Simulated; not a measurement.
# KAs4O6Br, a composed functional: a self-consistent calculation at fixed positions

Program: an electronic-structure code (development build), plane waves with its own PAW datasets. The cell is strained, with displaced atoms. It was generated, and needn't be a real material.

## Input

Lengths are in Å, energies in eV and positions fractional. Keys for the starting density, mixing and convergence are left out.

```yaml
crystal:
  lattice:
    - [5.104633, -0.031283, 0.045802]
    - [-2.579409, 4.387135, 0.005856]
    - [0.078021, 0.056564, 8.676937]
  atoms:
    - { symbol: K, position: [0.996445, 0.991215, 0.49778] }
    - { symbol: As, position: [0.336551, 0.672659, 0.207788] }
    - { symbol: As, position: [0.663449, 0.325574, 0.208382] }
    - { symbol: As, position: [0.341315, 0.664483, 0.789284] }
    - { symbol: As, position: [0.668696, 0.340706, 0.794133] }
    - { symbol: O, position: [0.506403, 0.003238, 0.322181] }
    - { symbol: O, position: [0.501119, 0.51098, 0.321798] }
    - { symbol: O, position: [0.990666, 0.488055, 0.315349] }
    - { symbol: O, position: [0.00412, 0.504142, 0.681842] }
    - { symbol: O, position: [0.487032, 0.501082, 0.682404] }
    - { symbol: O, position: [0.510334, 0.007506, 0.684575] }
    - { symbol: Br, position: [0.994235, 0.991198, 0.007812] }
kpoints:
  mp_grid: { grid: [4, 4, 2], shift: [0.5, 0.0, 0.5] }
magnetization:
  spin_polarized: false
scf:
  occupations: { method: cold, width: 0.1307 }
  lower_state_search: "off"
hamiltonian:
  pseudopotentials: { kind: paw }
  xc: { exchange: r2scan, correlation: pbesol }
basis:
  ecutwfc: 500
```

## Result

- Free energy: -27245.9206 eV per cell, -2270.4934 eV per atom (its zero depends on the PAW datasets)
- Energy extrapolated to zero smearing: -27245.9206 eV per cell
- Valence electrons: 112
- k-points at the start of the run: 16
- Spin: not polarised

Electrons near each atom are the smooth valence density's integral over a sphere (radii in Å: K 1.40, As 1.40, O 0.95, Br 1.40). The spheres may overlap, only waves up to 11 Å⁻¹ are summed, and the values aren't ionic charges.

| Atom | Electrons |
|---|---|
| K 1 | 7.81 |
| As 2 | 15.43 |
| As 3 | 15.55 |
| As 4 | 15.89 |
| As 5 | 15.37 |
| O 6 | 5.94 |
| O 7 | 5.87 |
| O 8 | 5.93 |
| O 9 | 5.92 |
| O 10 | 5.98 |
| O 11 | 5.93 |
| Br 12 | 6.09 |

Long-wave Fourier components of the smooth valence density, as its integral over the cell times exp(-iG·r), in electrons:

| h k l | d, Å | Re | Im |
|---|---|---|---|
| 0 0 1 | 8.675 | -1.75 | -0.31 |
| 1 -1 0 | 4.432 | -22.7 | 1.03 |
| 1 0 0 | 4.384 | -24.0 | 1.02 |
| 0 1 0 | 4.371 | -22.9 | 0.57 |
| 0 0 2 | 4.338 | -49.9 | 0.03 |
| 1 -1 1 | 3.961 | -3.99 | 0.52 |
| 1 0 1 | 3.948 | -3.31 | -0.20 |
| 1 -1 -1 | 3.932 | -3.51 | -1.57 |
| 0 1 1 | 3.925 | -4.12 | -1.86 |
| 0 1 -1 | 3.883 | -3.34 | 1.41 |
| 1 0 -1 | 3.878 | -4.24 | 0.61 |
| 1 0 2 | 3.118 | 30.7 | -0.65 |
| 1 -1 2 | 3.114 | 31.9 | -0.72 |
| 0 1 2 | 3.099 | 31.7 | -0.34 |

This state isn't known to be the ground state.
